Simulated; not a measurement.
# Ta2O9SrBa3, PBE: a self-consistent calculation at fixed positions

Program: an electronic-structure code (development build), plane waves with its own PAW datasets. The cell is a slab in vacuum. It was generated, and needn't be a real material.

## Input

Lengths are in Å, energies in eV and positions fractional. Keys for the starting density, mixing and convergence are left out.

```yaml
crystal:
  lattice:
    - [6.013368, 0.0, 0.0]
    - [0.02332, 7.545993, 0.0]
    - [0.0, 0.0, 21.38464582]
  atoms:
    - { symbol: Ta, position: [0.786443, 0.156941, 0.59389856] }
    - { symbol: Ta, position: [0.796036, 0.816717, 0.43286454] }
    - { symbol: O, position: [0.03996, 0.343563, 0.5592398] }
    - { symbol: O, position: [0.540209, 0.31703, 0.55619651] }
    - { symbol: O, position: [0.290102, 0.33285, 0.43457024] }
    - { symbol: O, position: [0.526243, 0.677553, 0.47566134] }
    - { symbol: O, position: [0.295529, 0.673583, 0.60251855] }
    - { symbol: O, position: [0.041042, 0.663219, 0.48253861] }
    - { symbol: Sr, position: [0.293036, 0.489773, 0.52010795] }
    - { symbol: Ba, position: [0.287009, 0.013903, 0.51851471] }
    - { symbol: O, position: [0.530535, 0.996656, 0.39748145] }
    - { symbol: O, position: [0.793037, 0.985353, 0.52048583] }
    - { symbol: O, position: [0.031015, 0.997742, 0.3987499] }
    - { symbol: Ba, position: [0.792453, 0.686334, 0.59846036] }
    - { symbol: Ba, position: [0.802248, 0.344049, 0.43189574] }
kpoints:
  mp_grid: { grid: [3, 3, 1], shift: [0.5, 0.0, 0.0] }
magnetization:
  spin_polarized: false
scf:
  occupations: { method: fermi_dirac }
  lower_state_search: "off"
hamiltonian:
  pseudopotentials: { kind: paw }
  xc: pbe
efield:
  axis: 3
  dipole_correction: true
basis:
  ecutwfc: 420
```

## Result

- Free energy: -46363.5927 eV per cell, -3090.9062 eV per atom (its zero depends on the PAW datasets)
- Energy extrapolated to zero smearing: -46363.4102 eV per cell
- Valence electrons: 120
- k-points at the start of the run: 5
- Spin: not polarised

Electrons near each atom are the smooth valence density's integral over a sphere (radii in Å: Ta 1.40, O 0.95, Sr 1.40, Ba 1.40). The spheres may overlap, only waves up to 11 Å⁻¹ are summed, and the values aren't ionic charges.

| Atom | Electrons |
|---|---|
| Ta 1 | 10.97 |
| Ta 2 | 10.91 |
| O 3 | 5.57 |
| O 4 | 5.60 |
| O 5 | 5.43 |
| O 6 | 5.58 |
| O 7 | 5.44 |
| O 8 | 5.61 |
| Sr 9 | 8.83 |
| Ba 10 | 7.33 |
| O 11 | 5.39 |
| O 12 | 5.61 |
| O 13 | 5.46 |
| Ba 14 | 7.32 |
| Ba 15 | 7.29 |

Long-wave Fourier components of the smooth valence density, as its integral over the cell times exp(-iG·r), in electrons:

| h k l | d, Å | Re | Im |
|---|---|---|---|
| 0 0 1 | 21.385 | -107 | 3.26 |
| 0 0 2 | 10.692 | 74.3 | -4.42 |
| 0 1 0 | 7.546 | 3.52 | 1.35 |
| 0 0 3 | 7.128 | -33.8 | 3.08 |
| 0 1 1 | 7.116 | 0.60 | -7.91 |
| 0 1 -1 | 7.116 | -3.90 | 5.49 |
| 0 1 2 | 6.165 | -7.99 | 11.4 |
| 0 1 -2 | 6.165 | 2.28 | -9.21 |
| 1 0 0 | 6.013 | 3.89 | 12.4 |
| 1 0 1 | 5.789 | -3.89 | -9.56 |
| 1 0 -1 | 5.789 | -2.45 | -9.57 |
| 0 0 4 | 5.346 | -0.39 | -0.65 |
| 1 0 2 | 5.241 | 1.53 | 2.62 |
| 1 0 -2 | 5.241 | 1.10 | 2.17 |

This state isn't known to be the ground state.
